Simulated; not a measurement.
# Hg6Sc2, r2SCAN: a self-consistent calculation at fixed positions

Program: an electronic-structure code (development build), plane waves with its own PAW datasets. The cell is disordered. It was generated, and needn't be a real material.

## Input

Lengths are in Å, energies in eV and positions fractional. Keys for the starting density, mixing and convergence are left out.

```yaml
crystal:
  lattice:
    - [6.680662, 0.554467, 0.127366]
    - [0.144332, 5.482572, -0.030528]
    - [-0.968519, 0.33915, 4.667761]
  atoms:
    - { symbol: Hg, position: [0.083922, 0.43378, 0.924097] }
    - { symbol: Hg, position: [0.689649, 0.429268, 0.614862] }
    - { symbol: Hg, position: [0.408445, 0.113176, 0.472695] }
    - { symbol: Hg, position: [0.825116, 0.682631, 0.206796] }
    - { symbol: Hg, position: [0.413546, 0.896228, 0.987937] }
    - { symbol: Hg, position: [0.497068, 0.40636, 0.057756] }
    - { symbol: Sc, position: [0.260288, 0.633315, 0.453391] }
    - { symbol: Sc, position: [0.947366, 0.958325, 0.738235] }
kpoints:
  mp_grid: { grid: [3, 4, 4], shift: [0.0, 0.5, 0.0] }
magnetization:
  spin_polarized: false
scf:
  occupations: { method: gaussian, width: 0.1671 }
  lower_state_search: "off"
hamiltonian:
  pseudopotentials: { kind: paw }
  xc: r2scan
basis:
  ecutwfc: 500
```

## Result

- Free energy: -87246.5931 eV per cell, -10905.8241 eV per atom (its zero depends on the PAW datasets)
- Energy extrapolated to zero smearing: -87246.5639 eV per cell
- Valence electrons: 142
- k-points at the start of the run: 24
- Spin: not polarised

Electrons near each atom are the smooth valence density's integral over a sphere (radii in Å: Hg 1.40, Sc 1.40). The spheres may overlap, only waves up to 11 Å⁻¹ are summed, and the values aren't ionic charges.

| Atom | Electrons |
|---|---|
| Hg 1 | 18.84 |
| Hg 2 | 18.89 |
| Hg 3 | 18.87 |
| Hg 4 | 18.83 |
| Hg 5 | 18.86 |
| Hg 6 | 18.94 |
| Sc 7 | 9.56 |
| Sc 8 | 9.36 |

Long-wave Fourier components of the smooth valence density, as its integral over the cell times exp(-iG·r), in electrons:

| h k l | d, Å | Re | Im |
|---|---|---|---|
| 1 0 0 | 6.549 | -22.9 | -2.19 |
| 0 1 0 | 5.434 | -23.1 | 0.05 |
| 0 0 1 | 4.688 | 13.3 | 1.12 |
| 1 1 0 | 4.457 | -15.4 | -2.26 |
| 1 0 -1 | 4.198 | 1.53 | -16.4 |
| 1 -1 0 | 3.952 | -4.75 | -29.5 |
| 0 1 1 | 3.701 | 4.16 | 10.9 |
| 1 0 1 | 3.516 | 4.42 | 2.79 |
| 0 1 -1 | 3.415 | -22.9 | 5.35 |
| 1 1 -1 | 3.331 | -17.4 | -18.4 |
| 1 -1 -1 | 3.314 | 11.1 | 28.5 |
| 2 0 0 | 3.275 | 12.7 | 19.5 |
| 1 1 1 | 3.138 | -2.21 | 11.9 |
| 2 1 0 | 2.969 | -5.37 | 18.3 |

This state isn't known to be the ground state.
